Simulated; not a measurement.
# ThS, a composed functional: a self-consistent calculation at fixed positions

Program: an electronic-structure code (development build), plane waves with its own PAW datasets. The cell is a known structure type with other elements put in, at an estimated volume. It was generated, and needn't be a real material.

## Input

Lengths are in Å, energies in eV and positions fractional. Keys for the starting density, mixing and convergence are left out.

```yaml
crystal:
  lattice:
    - [0.0, 2.938017, 2.938017]
    - [2.938017, 0.0, 2.938017]
    - [2.938017, 2.938017, 0.0]
  atoms:
    - { symbol: Th, position: [0.0, 0.0, 0.0] }
    - { symbol: S, position: [0.5, 0.5, 0.5] }
kpoints:
  mp_grid: { grid: [5, 5, 5], shift: [0.0, 0.0, 0.0] }
magnetization:
  spin_polarized: false
scf:
  occupations: { method: methfessel_paxton, width: 0.0399 }
  lower_state_search: "off"
hamiltonian:
  pseudopotentials: { kind: paw }
  xc:
    exchange: { pbe: { weight: 1.0, kappa: 0.694, mu: 0.1436 } }
    correlation: pbe
basis:
  ecutwfc: 420
```

## Result

- Free energy: -13967.4286 eV per cell, -6983.7143 eV per atom (its zero depends on the PAW datasets)
- Energy extrapolated to zero smearing: -13967.4280 eV per cell
- Valence electrons: 18
- k-points at the start of the run: 10
- Spin: not polarised

Electrons near each atom are the smooth valence density's integral over a sphere (radii in Å: Th 1.40, S 1.32). The spheres may overlap, only waves up to 11 Å⁻¹ are summed, and the values aren't ionic charges.

| Atom | Electrons |
|---|---|
| Th 1 | 8.53 |
| S 2 | 5.44 |

Long-wave Fourier components of the smooth valence density, as its integral over the cell times exp(-iG·r), in electrons:

| h k l | d, Å | Re | Im |
|---|---|---|---|
| 0 0 1 | 3.393 | 1.62 | 0.00 |
| 0 1 0 | 3.393 | 1.62 | 0.00 |
| 1 0 0 | 3.393 | 1.62 | 0.00 |
| 1 1 1 | 3.393 | 1.62 | 0.00 |
| 0 1 1 | 2.938 | 6.10 | 0.00 |
| 1 0 1 | 2.938 | 6.10 | 0.00 |
| 1 1 0 | 2.938 | 6.10 | 0.00 |
| 1 2 1 | 2.078 | 2.23 | 0.00 |
| 2 1 1 | 2.078 | 2.23 | 0.00 |
| 0 1 -1 | 2.078 | 2.23 | 0.00 |
| 1 0 -1 | 2.078 | 2.23 | 0.00 |
| 1 1 2 | 2.078 | 2.23 | 0.00 |
| 1 -1 0 | 2.078 | 2.23 | 0.00 |
| 0 1 2 | 1.772 | 0.12 | 0.00 |

This state isn't known to be the ground state.
